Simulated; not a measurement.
# Mg2P2O6, PBEsol: a self-consistent calculation at fixed positions

Program: an electronic-structure code (development build), plane waves with its own PAW datasets. The cell is a known structure type with other elements put in, then strained and with its atoms displaced. It was generated, and needn't be a real material.

## Input

Lengths are in Å, energies in eV and positions fractional. Keys for the starting density, mixing and convergence are left out.

```yaml
crystal:
  lattice:
    - [4.757334, 0.037559, 0.115293]
    - [-2.34614, 4.317111, 0.102274]
    - [-2.243262, 1.626022, 5.057858]
  atoms:
    - { symbol: Mg, position: [0.997988, 0.007114, 0.994626] }
    - { symbol: Mg, position: [0.491013, 0.496582, 0.492666] }
    - { symbol: P, position: [0.246317, 0.7511, 0.74706] }
    - { symbol: P, position: [0.756265, 0.26163, 0.249817] }
    - { symbol: O, position: [0.527222, 0.747306, 0.746157] }
    - { symbol: O, position: [0.249806, 0.024203, 0.752613] }
    - { symbol: O, position: [0.961621, 0.467842, 0.754602] }
    - { symbol: O, position: [0.480713, 0.256394, 0.255647] }
    - { symbol: O, position: [0.751405, 0.970297, 0.245213] }
    - { symbol: O, position: [0.032319, 0.534531, 0.239423] }
kpoints:
  mp_grid: { grid: [5, 5, 4], shift: [0.5, 0.0, 0.5] }
magnetization:
  spin_polarized: false
scf:
  occupations: { method: fermi_dirac }
  lower_state_search: "off"
hamiltonian:
  pseudopotentials: { kind: paw }
  xc: pbesol
basis:
  ecutwfc: 420
```

## Result

- Free energy: -8666.7208 eV per cell, -866.6721 eV per atom (its zero depends on the PAW datasets)
- Energy extrapolated to zero smearing: -8666.6732 eV per cell
- Valence electrons: 66
- k-points at the start of the run: 50
- Spin: not polarised

Electrons near each atom are the smooth valence density's integral over a sphere (radii in Å: Mg 1.40, P 1.39, O 0.95). The spheres may overlap, only waves up to 11 Å⁻¹ are summed, and the values aren't ionic charges.

| Atom | Electrons |
|---|---|
| Mg 1 | 9.28 |
| Mg 2 | 9.22 |
| P 3 | 11.42 |
| P 4 | 11.42 |
| O 5 | 6.10 |
| O 6 | 6.13 |
| O 7 | 6.03 |
| O 8 | 6.16 |
| O 9 | 6.02 |
| O 10 | 6.10 |

Long-wave Fourier components of the smooth valence density, as its integral over the cell times exp(-iG·r), in electrons:

| h k l | d, Å | Re | Im |
|---|---|---|---|
| 0 0 1 | 5.047 | 0.35 | -0.09 |
| 1 0 0 | 4.121 | 0.12 | 0.12 |
| 0 1 0 | 4.079 | -0.36 | -0.26 |
| 1 -1 -1 | 3.991 | -0.54 | 0.49 |
| 0 1 1 | 3.885 | 3.95 | 0.82 |
| 1 -1 0 | 3.643 | 4.12 | 0.25 |
| 1 0 -1 | 3.548 | 5.14 | 0.07 |
| 1 0 1 | 2.925 | 23.2 | 1.05 |
| 1 -1 -2 | 2.787 | 21.0 | -0.43 |
| 0 1 -1 | 2.748 | 21.2 | -0.86 |
| 0 1 2 | 2.574 | 1.05 | -0.62 |
| 0 0 2 | 2.523 | -12.7 | 0.70 |
| 1 1 0 | 2.479 | 5.72 | 0.11 |
| 1 -2 -1 | 2.452 | 4.66 | 0.70 |

This state isn't known to be the ground state.
